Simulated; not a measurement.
# BaTiO3, a composed functional: a self-consistent calculation at fixed positions

Program: an electronic-structure code (development build), plane waves with its own PAW datasets. The cell matches entry 9014743 of the Crystallography Open Database, at 1.016 times its volume per atom.

## Input

Lengths are in Å, energies in eV and positions fractional. Keys for the starting density, mixing and convergence are left out.

```yaml
crystal:
  lattice:
    - [4.02416, 0.0, 0.0]
    - [0.011308, 4.02414, 0.0]
    - [0.011308, 0.011278, 4.02413]
  atoms:
    - { symbol: Ba, position: [0.0, 0.0, 0.0] }
    - { symbol: Ti, position: [0.4872, 0.4872, 0.4872], spin: 1.0 }
    - { symbol: O, position: [0.5109, 0.5109, 0.0193] }
    - { symbol: O, position: [0.0193, 0.5109, 0.5109] }
    - { symbol: O, position: [0.5109, 0.0193, 0.5109] }
kpoints:
  mp_grid: { grid: [3, 3, 3], shift: [0, 0, 0] }
magnetization:
  spin_polarized: true
scf:
  occupations: { method: fermi_dirac }
hamiltonian:
  pseudopotentials: { kind: paw }
  xc: { exchange: pbe, correlation: pbe, exx: { coeff: 0.183 } }
basis:
  ecutwfc: 420
```

## Result

The hybrid ran on the mesh above. Its free energy and density were then corrected to a 5×5×5 mesh, by adding the change that a PBE run showed between the two meshes.

- Free energy: -10162.0322 eV per cell, -2032.4064 eV per atom (its zero depends on the PAW datasets)
- Valence electrons: 40
- k-points at the start of the run: 6
- Spin: collinear, with every site's spin moment under 0.01 μB

Electrons near each atom are the smooth valence density's integral over a sphere (radii in Å: Ba 1.40, Ti 1.40, O 0.95). The spheres may overlap, only waves up to 11 Å⁻¹ are summed, and the values aren't ionic charges.

| Atom | Electrons |
|---|---|
| Ba 1 | 7.42 |
| Ti 2 | 11.77 |
| O 3 | 5.74 |
| O 4 | 5.74 |
| O 5 | 5.74 |

Long-wave Fourier components of the smooth valence density, as its integral over the cell times exp(-iG·r), in electrons:

| h k l | d, Å | Re | Im |
|---|---|---|---|
| 0 1 0 | 4.024 | -8.50 | -0.63 |
| 0 0 1 | 4.024 | -8.50 | -0.63 |
| 1 0 0 | 4.024 | -8.50 | -0.63 |
| 1 1 0 | 2.849 | 5.56 | 2.20 |
| 0 1 1 | 2.849 | 5.56 | 2.20 |
| 1 0 1 | 2.849 | 5.56 | 2.20 |
| 0 1 -1 | 2.841 | 5.50 | 0.00 |
| 1 -1 0 | 2.841 | 5.50 | 0.00 |
| 1 0 -1 | 2.841 | 5.50 | 0.00 |
| 1 1 1 | 2.330 | 7.00 | -4.24 |
| 1 1 -1 | 2.321 | 7.13 | -1.42 |
| 1 -1 1 | 2.321 | 7.13 | -1.42 |
| 1 -1 -1 | 2.321 | 7.13 | 1.42 |
| 0 2 0 | 2.012 | 14.7 | -0.84 |

This state isn't known to be the ground state.
